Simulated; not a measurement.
# NGeCa3O2Na5SNi, a composed functional: a self-consistent calculation at fixed positions

Program: an electronic-structure code (development build), plane waves with its own PAW datasets. The cell is a stack of two films. It was generated, and needn't be a real material.

## Input

Lengths are in Å, energies in eV and positions fractional. Keys for the starting density, mixing and convergence are left out.

```yaml
crystal:
  lattice:
    - [4.562995, -0.010215, 0.054584]
    - [-0.016263, 7.111031, 0.070838]
    - [0.102798, 0.083793, 8.634205]
  atoms:
    - { symbol: "N", position: [0.989784, 0.05816, 0.074427] }
    - { symbol: Ge, position: [0.515015, 0.570589, 0.101561] }
    - { symbol: Ca, position: [0.44542, 0.089652, 0.11871] }
    - { symbol: Ca, position: [0.954751, 0.82005, 0.227183] }
    - { symbol: Ca, position: [0.993981, 0.31943, 0.258974] }
    - { symbol: O, position: [0.544639, 0.177716, 0.815897] }
    - { symbol: O, position: [0.526338, 0.73292, 0.798299] }
    - { symbol: Na, position: [0.075532, 0.17508, 0.800276] }
    - { symbol: Na, position: [0.533625, 0.184616, 0.534374] }
    - { symbol: Na, position: [0.050064, 0.690404, 0.810745] }
    - { symbol: Na, position: [0.578617, 0.691789, 0.533643] }
    - { symbol: S, position: [0.106821, 0.438696, 0.524401] }
    - { symbol: Na, position: [0.539074, 0.463139, 0.795353] }
    - { symbol: Ni, position: [0.537038, 0.95648, 0.800825] }
kpoints:
  mp_grid: { grid: [4, 3, 2], shift: [0.5, 0.5, 0.5] }
magnetization:
  spin_polarized: false
scf:
  occupations: { method: fermi_dirac }
  lower_state_search: "off"
hamiltonian:
  pseudopotentials: { kind: paw }
  xc: { exchange: rpbe, correlation: lyp }
total_charge: 1
basis:
  ecutwfc: 420
```

## Result

- Free energy: -25504.5606 eV per cell, -1821.7543 eV per atom (its zero depends on the PAW datasets)
- Energy extrapolated to zero smearing: -25504.4028 eV per cell
- Valence electrons: 129
- k-points at the start of the run: 12
- Spin: not polarised

Electrons near each atom are the smooth valence density's integral over a sphere (radii in Å: N 1.02, Ge 1.40, Ca 1.40, O 0.95, Na 1.40, S 1.32, Ni 1.38). The spheres may overlap, only waves up to 11 Å⁻¹ are summed, and the values aren't ionic charges.

| Atom | Electrons |
|---|---|
| N 1 | 4.75 |
| Ge 2 | 12.68 |
| Ca 3 | 8.70 |
| Ca 4 | 8.67 |
| Ca 5 | 8.59 |
| O 6 | 5.85 |
| O 7 | 5.84 |
| Na 8 | 8.47 |
| Na 9 | 8.33 |
| Na 10 | 8.35 |
| Na 11 | 8.31 |
| S 12 | 5.34 |
| Na 13 | 8.89 |
| Ni 14 | 19.65 |

Long-wave Fourier components of the smooth valence density, as its integral over the cell times exp(-iG·r), in electrons:

| h k l | d, Å | Re | Im |
|---|---|---|---|
| 0 0 1 | 8.631 | 18.3 | 21.7 |
| 0 1 0 | 7.110 | 6.49 | 0.80 |
| 0 1 1 | 5.542 | 5.07 | 13.3 |
| 0 1 -1 | 5.435 | 12.0 | -5.66 |
| 1 0 0 | 4.562 | -29.6 | 5.71 |
| 0 0 2 | 4.316 | -28.1 | -0.90 |
| 1 0 1 | 4.074 | -5.75 | -26.8 |
| 1 0 -1 | 3.994 | -3.27 | 22.2 |
| 1 -1 0 | 3.848 | 3.44 | 7.11 |
| 1 1 0 | 3.831 | -9.91 | -4.82 |
| 0 1 2 | 3.722 | -10.6 | 3.01 |
| 0 1 -2 | 3.657 | -10.2 | -9.87 |
| 0 2 0 | 3.555 | -1.90 | -19.2 |
| 1 1 1 | 3.542 | 7.36 | -14.2 |

This state isn't known to be the ground state.
